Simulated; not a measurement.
# K4Se2, PBE: a self-consistent calculation at fixed positions

Program: an electronic-structure code (development build), plane waves with its own PAW datasets. The cell is strained, with displaced atoms. It was generated, and needn't be a real material.

## Input

Lengths are in Å, energies in eV and positions fractional. Keys for the starting density, mixing and convergence are left out.

```yaml
crystal:
  lattice:
    - [-3.971822, 0.167181, 3.860821]
    - [3.925574, -0.078969, 3.814573]
    - [-0.24615, 8.02058, 0.088212]
  atoms:
    - { symbol: K, position: [0.002266, 0.505102, 0.252889] }
    - { symbol: K, position: [0.498749, 0.998383, 0.749272] }
    - { symbol: K, position: [0.009913, 0.506762, 0.747111] }
    - { symbol: K, position: [0.496802, 0.996595, 0.244428] }
    - { symbol: Se, position: [0.999836, 0.011191, 0.997183] }
    - { symbol: Se, position: [0.48779, 0.495606, 0.507107] }
kpoints:
  mp_grid: { grid: [3, 4, 3], shift: [0.5, 0.0, 0.0] }
magnetization:
  spin_polarized: false
scf:
  occupations: { method: fermi_dirac }
  lower_state_search: "off"
hamiltonian:
  pseudopotentials: { kind: paw }
  xc: pbe
basis:
  ecutwfc: 420
```

## Result

- Free energy: -17095.8640 eV per cell, -2849.3107 eV per atom (its zero depends on the PAW datasets)
- Energy extrapolated to zero smearing: -17095.8640 eV per cell
- Valence electrons: 68
- k-points at the start of the run: 19
- Spin: not polarised

Electrons near each atom are the smooth valence density's integral over a sphere (radii in Å: K 1.40, Se 1.40). The spheres may overlap, only waves up to 11 Å⁻¹ are summed, and the values aren't ionic charges.

| Atom | Electrons |
|---|---|
| K 1 | 7.81 |
| K 2 | 7.82 |
| K 3 | 7.83 |
| K 4 | 7.82 |
| Se 5 | 14.97 |
| Se 6 | 14.97 |

Long-wave Fourier components of the smooth valence density, as its integral over the cell times exp(-iG·r), in electrons:

| h k l | d, Å | Re | Im |
|---|---|---|---|
| 0 0 1 | 8.008 | -0.03 | 0.97 |
| 1 0 0 | 5.530 | 0.03 | -1.85 |
| 0 1 0 | 5.470 | -0.02 | -0.66 |
| 1 0 1 | 4.681 | 27.4 | 0.69 |
| 0 1 -1 | 4.575 | 27.7 | -0.23 |
| 0 1 1 | 4.461 | 27.5 | -0.94 |
| 1 0 -1 | 4.430 | 26.3 | 1.44 |
| 0 0 2 | 4.004 | 0.85 | -1.18 |
| 1 -1 0 | 3.943 | 0.85 | 1.57 |
| 1 1 0 | 3.837 | 0.86 | 0.99 |
| 1 -1 1 | 3.627 | -0.24 | 1.01 |
| 1 1 1 | 3.490 | -0.43 | -1.34 |
| 1 -1 -1 | 3.454 | 0.29 | -0.48 |
| 1 1 -1 | 3.431 | 0.58 | -2.82 |

This state isn't known to be the ground state.
